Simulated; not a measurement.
# PtK2Cl6, BLYP with spin-orbit coupling: a self-consistent calculation at fixed positions

Program: an electronic-structure code (development build), plane waves with its own PAW datasets. The cell is a known structure type with other elements put in, at an estimated volume. It was generated, and needn't be a real material.

## Input

Lengths are in Å, energies in eV and positions fractional. Keys for the starting density, mixing and convergence are left out.

```yaml
crystal:
  lattice:
    - [0.0, 4.966567, 4.966567]
    - [4.966567, 0.0, 4.966567]
    - [4.966567, 4.966567, 0.0]
  atoms:
    - { symbol: Pt, position: [0.0, 0.0, 0.0] }
    - { symbol: K, position: [0.25, 0.25, 0.25] }
    - { symbol: K, position: [0.75, 0.75, 0.75] }
    - { symbol: Cl, position: [0.76, 0.24, 0.24] }
    - { symbol: Cl, position: [0.24, 0.76, 0.24] }
    - { symbol: Cl, position: [0.24, 0.76, 0.76] }
    - { symbol: Cl, position: [0.76, 0.24, 0.76] }
    - { symbol: Cl, position: [0.24, 0.24, 0.76] }
    - { symbol: Cl, position: [0.76, 0.76, 0.24] }
kpoints:
  mp_grid: { grid: [3, 3, 3], shift: [0.0, 0.0, 0.0] }
magnetization:
  noncollinear: true
  spin_orbit: true
scf:
  occupations: { method: fermi_dirac }
hamiltonian:
  pseudopotentials: { kind: paw_fr }
  xc: blyp
basis:
  ecutwfc: 420
```

## Result

- Free energy: -22189.9631 eV per cell, -2465.5515 eV per atom (its zero depends on the PAW datasets)
- Energy extrapolated to zero smearing: -22189.9629 eV per cell
- Valence electrons: 78
- k-points at the start of the run: 4
- Spin: spinor wavefunctions, with every site's spin moment under 0.01 μB

Electrons near each atom are the smooth valence density's integral over a sphere (radii in Å: Pt 1.40, K 1.40, Cl 1.28). The spheres may overlap, only waves up to 11 Å⁻¹ are summed, and the values aren't ionic charges.

| Atom | Electrons |
|---|---|
| Pt 1 | 16.94 |
| K 2 | 7.78 |
| K 3 | 7.78 |
| Cl 4 | 6.20 |
| Cl 5 | 6.20 |
| Cl 6 | 6.20 |
| Cl 7 | 6.20 |
| Cl 8 | 6.20 |
| Cl 9 | 6.20 |

Long-wave Fourier components of the smooth valence density, as its integral over the cell times exp(-iG·r), in electrons:

| h k l | d, Å | Re | Im |
|---|---|---|---|
| 0 0 1 | 5.735 | 17.5 | 0.00 |
| 0 1 0 | 5.735 | 17.5 | 0.00 |
| 1 0 0 | 5.735 | 17.5 | 0.00 |
| 1 1 1 | 5.735 | 17.5 | 0.00 |
| 0 1 1 | 4.967 | 11.7 | 0.00 |
| 1 0 1 | 4.967 | 11.7 | 0.00 |
| 1 1 0 | 4.967 | 11.7 | 0.00 |
| 1 2 1 | 3.512 | 15.0 | 0.00 |
| 2 1 1 | 3.512 | 15.0 | 0.00 |
| 0 1 -1 | 3.512 | 15.0 | 0.00 |
| 1 0 -1 | 3.512 | 15.0 | 0.00 |
| 1 1 2 | 3.512 | 15.0 | 0.00 |
| 1 -1 0 | 3.512 | 15.0 | 0.00 |
| 0 1 2 | 2.995 | 10.3 | 0.00 |

This state isn't known to be the ground state.
